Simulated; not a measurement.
# OsCs2F6, PBE +U: a self-consistent calculation at fixed positions

Program: an electronic-structure code (development build), plane waves with its own PAW datasets. The cell is a known structure type with other elements put in, at an estimated volume. It was generated, and needn't be a real material.

## Input

Lengths are in Å, energies in eV and positions fractional. Keys for the starting density, mixing and convergence are left out.

```yaml
crystal:
  lattice:
    - [0.0, 4.52498675, 4.52498675]
    - [4.52498675, 0.0, 4.52498675]
    - [4.52498675, 4.52498675, 0.0]
  atoms:
    - { symbol: Os, position: [0.0, 0.0, 0.0], spin: 4.0 }
    - { symbol: Cs, position: [0.25, 0.25, 0.25] }
    - { symbol: Cs, position: [0.75, 0.75, 0.75] }
    - { symbol: F, position: [0.785306167, 0.214693833, 0.214693833] }
    - { symbol: F, position: [0.214693833, 0.785306167, 0.785306167] }
    - { symbol: F, position: [0.214693833, 0.785306167, 0.214693833] }
    - { symbol: F, position: [0.785306167, 0.214693833, 0.785306167] }
    - { symbol: F, position: [0.214693833, 0.214693833, 0.785306167] }
    - { symbol: F, position: [0.785306167, 0.785306167, 0.214693833] }
kpoints:
  mp_grid: { grid: [4, 4, 4], shift: [0.0, 0.0, 0.0] }
magnetization:
  spin_polarized: true
scf:
  occupations: { method: fermi_dirac, width: 0.0731 }
hamiltonian:
  pseudopotentials: { kind: paw }
  xc: pbe
  hubbard:
    projectors: all-electron-ortho-atomic
    sites: [{ species: Os, l: d, u_eff: 2.13 }]
basis:
  ecutwfc: 420
```

## Result

- Free energy: -27578.6992 eV per cell, -3064.2999 eV per atom (its zero depends on the PAW datasets)
- Energy extrapolated to zero smearing: -27578.6991 eV per cell
- Valence electrons: 76
- k-points at the start of the run: 36 (the crystal's symmetry wasn't imposed)
- Spin: collinear
- Total spin moment of the cell: about 2.0 μB

Electrons near each atom are the smooth valence density's integral over a sphere (radii in Å: Os 1.40, Cs 1.40, F 0.96). The spheres may overlap, only waves up to 11 Å⁻¹ are summed, and the values aren't ionic charges. The spin moments are the program's own, from other spheres that don't overlap.

| Atom | Electrons | Spin moment, μB |
|---|---|---|
| Os 1 | 15.42 | 1.01 |
| Cs 2 | 6.69 | 0.00 |
| Cs 3 | 6.69 | 0.00 |
| F 4 | 6.72 | 0.06 |
| F 5 | 6.72 | 0.06 |
| F 6 | 6.72 | 0.06 |
| F 7 | 6.72 | 0.06 |
| F 8 | 6.72 | 0.06 |
| F 9 | 6.72 | 0.06 |

Eigenvalues of the Hubbard occupation matrices (spin up; spin down):

- Os 1 5d: 0.35 0.35 0.99 0.99 0.99; 0.23 0.23 0.33 0.33 0.99

Long-wave Fourier components of the smooth valence density, as the integral over the cell of the density times exp(-iG·r), in electrons:

| h k l | d, Å | Re | Im |
|---|---|---|---|
| 0 0 1 | 5.225 | 21.3 | 0.00 |
| 0 1 0 | 5.225 | 21.2 | 0.00 |
| 1 0 0 | 5.225 | 21.3 | 0.00 |
| 1 1 1 | 5.225 | 21.3 | 0.00 |
| 0 1 1 | 4.525 | 15.2 | 0.00 |
| 1 0 1 | 4.525 | 15.2 | 0.00 |
| 1 1 0 | 4.525 | 15.2 | 0.00 |
| 0 1 -1 | 3.200 | 6.99 | 0.00 |
| 1 0 -1 | 3.200 | 7.12 | 0.00 |
| 1 1 2 | 3.200 | 7.12 | 0.00 |
| 1 2 1 | 3.200 | 6.99 | 0.00 |
| 1 -1 0 | 3.200 | 6.99 | 0.00 |
| 2 1 1 | 3.200 | 7.12 | 0.00 |
| 0 1 2 | 2.729 | 6.27 | 0.00 |

This state isn't known to be the ground state.
